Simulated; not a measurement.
# O6LaBa2H, a composed functional: a self-consistent calculation at fixed positions

Program: an electronic-structure code (development build), plane waves with its own PAW datasets. The cell is a known structure type with other elements put in, then strained and with its atoms displaced. It was generated, and needn't be a real material.

## Input

Lengths are in Å, energies in eV and positions fractional. Keys for the starting density, mixing and convergence are left out.

```yaml
crystal:
  lattice:
    - [-0.008524, 4.261863, 4.328829]
    - [4.251355, 0.023661, 4.296645]
    - [4.299149, 4.277472, -0.024133]
  atoms:
    - { symbol: O, position: [0.705776, 0.285054, 0.303304] }
    - { symbol: O, position: [0.239403, 0.743515, 0.284905] }
    - { symbol: O, position: [0.276356, 0.74009, 0.776794] }
    - { symbol: O, position: [0.754073, 0.244289, 0.780877] }
    - { symbol: O, position: [0.251515, 0.27474, 0.74431] }
    - { symbol: O, position: [0.723232, 0.735674, 0.24801] }
    - { symbol: La, position: [0.505944, 0.531773, 0.517122] }
    - { symbol: Ba, position: [0.256292, 0.283082, 0.250121] }
    - { symbol: Ba, position: [0.774932, 0.743425, 0.733925] }
    - { symbol: H, position: [0.972957, 0.015498, 0.020257] }
kpoints:
  mp_grid: { grid: [4, 4, 4], shift: [0.5, 0.0, 0.0] }
magnetization:
  spin_polarized: false
scf:
  occupations: { method: fermi_dirac }
  lower_state_search: "off"
hamiltonian:
  pseudopotentials: { kind: paw }
  xc:
    exchange: { pbe: { weight: 1.0, kappa: 0.849, mu: 0.2377 } }
    correlation: { pbe: { weight: 1.0, beta: 0.0661 } }
basis:
  ecutwfc: 420
```

## Result

- Free energy: -21634.3412 eV per cell, -2163.4341 eV per atom (its zero depends on the PAW datasets)
- Energy extrapolated to zero smearing: -21634.2872 eV per cell
- Valence electrons: 68
- k-points at the start of the run: 32
- Spin: not polarised

Electrons near each atom are the smooth valence density's integral over a sphere (radii in Å: O 0.95, La 1.40, Ba 1.40, H 0.66). The spheres may overlap, only waves up to 11 Å⁻¹ are summed, and the values aren't ionic charges.

| Atom | Electrons |
|---|---|
| O 1 | 5.59 |
| O 2 | 5.52 |
| O 3 | 5.56 |
| O 4 | 5.49 |
| O 5 | 5.47 |
| O 6 | 5.68 |
| La 7 | 9.48 |
| Ba 8 | 7.33 |
| Ba 9 | 7.33 |
| H 10 | 0.35 |

Long-wave Fourier components of the smooth valence density, as its integral over the cell times exp(-iG·r), in electrons:

| h k l | d, Å | Re | Im |
|---|---|---|---|
| 0 0 1 | 4.984 | -8.32 | 0.98 |
| 1 0 0 | 4.959 | -8.68 | 0.02 |
| 1 1 1 | 4.947 | -6.46 | 1.89 |
| 0 1 0 | 4.910 | -10.8 | 1.58 |
| 1 1 0 | 4.324 | 6.77 | 0.45 |
| 0 1 1 | 4.279 | 7.04 | -0.28 |
| 1 0 1 | 4.258 | 6.14 | 0.64 |
| 1 0 -1 | 3.062 | 3.24 | -1.67 |
| 2 1 1 | 3.037 | 2.19 | -5.14 |
| 1 1 2 | 3.032 | 3.61 | 6.04 |
| 0 1 -1 | 3.031 | 2.68 | -1.45 |
| 1 2 1 | 3.022 | 2.62 | -1.87 |
| 1 -1 0 | 3.004 | 2.86 | 0.73 |
| 1 1 -1 | 2.612 | -2.72 | 0.06 |

This state isn't known to be the ground state.
